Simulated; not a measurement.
# Li2Nb2O6, PBE +U: a self-consistent calculation at fixed positions

Program: an electronic-structure code (development build), plane waves with its own PAW datasets. The cell is a slab in vacuum. It was generated, and needn't be a real material.

## Input

Lengths are in Å, energies in eV and positions fractional. Keys for the starting density, mixing and convergence are left out.

```yaml
crystal:
  lattice:
    - [5.60119, 0.0, 0.0]
    - [0.020425, -5.337128, 0.0]
    - [0.0, 0.0, 19.73344722]
  atoms:
    - { symbol: Li, position: [0.483297, 0.850142, 0.5669804] }
    - { symbol: Li, position: [0.020295, 0.362586, 0.56925924] }
    - { symbol: Nb, position: [0.931169, 0.896245, 0.45026497], spin: 1.0 }
    - { symbol: Nb, position: [0.423862, 0.355092, 0.46728411], spin: 1.0 }
    - { symbol: O, position: [0.921267, 0.011464, 0.55459679] }
    - { symbol: O, position: [0.190275, 0.107941, 0.43074076] }
    - { symbol: O, position: [0.121364, 0.584762, 0.4733821] }
    - { symbol: O, position: [0.552614, 0.681647, 0.473772] }
    - { symbol: O, position: [0.438458, 0.261551, 0.5514796] }
    - { symbol: O, position: [0.662796, 0.132398, 0.43625456] }
kpoints:
  mp_grid: { grid: [3, 4, 1], shift: [0.5, 0.0, 0.0] }
magnetization:
  spin_polarized: true
scf:
  occupations: { method: cold, width: 0.0163 }
hamiltonian:
  pseudopotentials: { kind: paw }
  xc: pbe
  hubbard:
    projectors: all-electron-ortho-atomic
    sites: [{ species: Nb, l: d, u_eff: 1.24 }]
efield:
  axis: 3
  dipole_correction: true
basis:
  ecutwfc: 420
```

## Result

- Free energy: -12921.2042 eV per cell, -1292.1204 eV per atom (its zero depends on the PAW datasets)
- Energy extrapolated to zero smearing: -12921.2042 eV per cell
- Valence electrons: 68
- k-points at the start of the run: 7
- Spin: collinear, with every site's spin moment under 0.01 μB

Electrons near each atom are the smooth valence density's integral over a sphere (radii in Å: Li 1.40, Nb 1.40, O 0.95). The spheres may overlap, only waves up to 11 Å⁻¹ are summed, and the values aren't ionic charges.

| Atom | Electrons |
|---|---|
| Li 1 | 2.48 |
| Li 2 | 2.64 |
| Nb 3 | 11.48 |
| Nb 4 | 12.53 |
| O 5 | 5.50 |
| O 6 | 5.75 |
| O 7 | 5.68 |
| O 8 | 5.69 |
| O 9 | 5.76 |
| O 10 | 5.77 |

Long-wave Fourier components of the smooth valence density, as its integral over the cell times exp(-iG·r), in electrons:

| h k l | d, Å | Re | Im |
|---|---|---|---|
| 0 0 1 | 19.733 | -64.0 | -7.03 |
| 0 0 2 | 9.867 | 52.9 | 12.9 |
| 0 0 3 | 6.578 | -37.0 | -16.9 |
| 1 0 0 | 5.601 | -2.22 | -2.88 |
| 1 0 1 | 5.388 | 2.02 | 2.44 |
| 1 0 -1 | 5.388 | 2.83 | 3.21 |
| 0 1 0 | 5.337 | 8.02 | -7.62 |
| 0 1 1 | 5.152 | -6.41 | 5.25 |
| 0 1 -1 | 5.152 | -7.11 | 8.27 |
| 0 0 4 | 4.933 | 19.5 | 18.6 |
| 1 0 2 | 4.871 | -2.22 | -2.05 |
| 1 0 -2 | 4.871 | -3.69 | -3.28 |
| 0 1 2 | 4.694 | 2.43 | -1.96 |
| 0 1 -2 | 4.694 | 4.18 | -6.79 |

This state isn't known to be the ground state.
